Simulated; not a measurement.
# CeB2Co3, PBE: a self-consistent calculation at fixed positions

Program: an electronic-structure code (development build), plane waves with its own PAW datasets. The cell is a known structure type with other elements put in, then strained and with its atoms displaced. It was generated, and needn't be a real material.

## Input

Lengths are in Å, energies in eV and positions fractional. Keys for the starting density, mixing and convergence are left out.

```yaml
crystal:
  lattice:
    - [2.594861, 4.489886, -0.020284]
    - [-2.652277, 4.523034, -0.016963]
    - [-0.002009, -0.013008, 3.160941]
  atoms:
    - { symbol: Ce, position: [0.044585, 0.941443, 0.044522] }
    - { symbol: B, position: [0.32646, 0.326293, 0.0585] }
    - { symbol: B, position: [0.654331, 0.701981, 0.038339] }
    - { symbol: Co, position: [0.519271, 0.522255, 0.512877] }
    - { symbol: Co, position: [0.527263, 0.981603, 0.471218] }
    - { symbol: Co, position: [0.032681, 0.510292, 0.509589] }
kpoints:
  mp_grid: { grid: [4, 4, 6], shift: [0.0, 0.0, 0.5] }
magnetization:
  spin_polarized: false
scf:
  occupations: { method: fermi_dirac }
  lower_state_search: "off"
hamiltonian:
  pseudopotentials: { kind: paw }
  xc: pbe
basis:
  ecutwfc: 420
```

## Result

- Free energy: -22267.5672 eV per cell, -3711.2612 eV per atom (its zero depends on the PAW datasets)
- Energy extrapolated to zero smearing: -22267.4875 eV per cell
- Valence electrons: 69
- k-points at the start of the run: 48
- Spin: not polarised

Electrons near each atom are the smooth valence density's integral over a sphere (radii in Å: Ce 1.40, B 1.15, Co 1.39). The spheres may overlap, only waves up to 11 Å⁻¹ are summed, and the values aren't ionic charges.

| Atom | Electrons |
|---|---|
| Ce 1 | 9.49 |
| B 2 | 2.83 |
| B 3 | 3.01 |
| Co 4 | 16.99 |
| Co 5 | 17.25 |
| Co 6 | 17.10 |

Long-wave Fourier components of the smooth valence density, as its integral over the cell times exp(-iG·r), in electrons:

| h k l | d, Å | Re | Im |
|---|---|---|---|
| 0 1 0 | 4.560 | -9.18 | 7.71 |
| 1 0 0 | 4.510 | -9.61 | -0.99 |
| 1 1 0 | 4.506 | -9.65 | 1.70 |
| 0 0 1 | 3.161 | -30.9 | -2.89 |
| 1 -1 0 | 2.623 | -6.38 | 3.47 |
| 1 2 0 | 2.621 | -6.34 | 1.34 |
| 0 1 -1 | 2.601 | 13.7 | 1.94 |
| 1 1 -1 | 2.598 | 13.1 | -2.29 |
| 1 0 -1 | 2.595 | 13.5 | -3.16 |
| 0 1 1 | 2.594 | 14.3 | -6.76 |
| 2 1 0 | 2.593 | -4.47 | 6.55 |
| 1 0 1 | 2.582 | 13.4 | -0.59 |
| 1 1 1 | 2.578 | 13.7 | 1.35 |
| 0 2 0 | 2.280 | 31.7 | -0.05 |

This state isn't known to be the ground state.
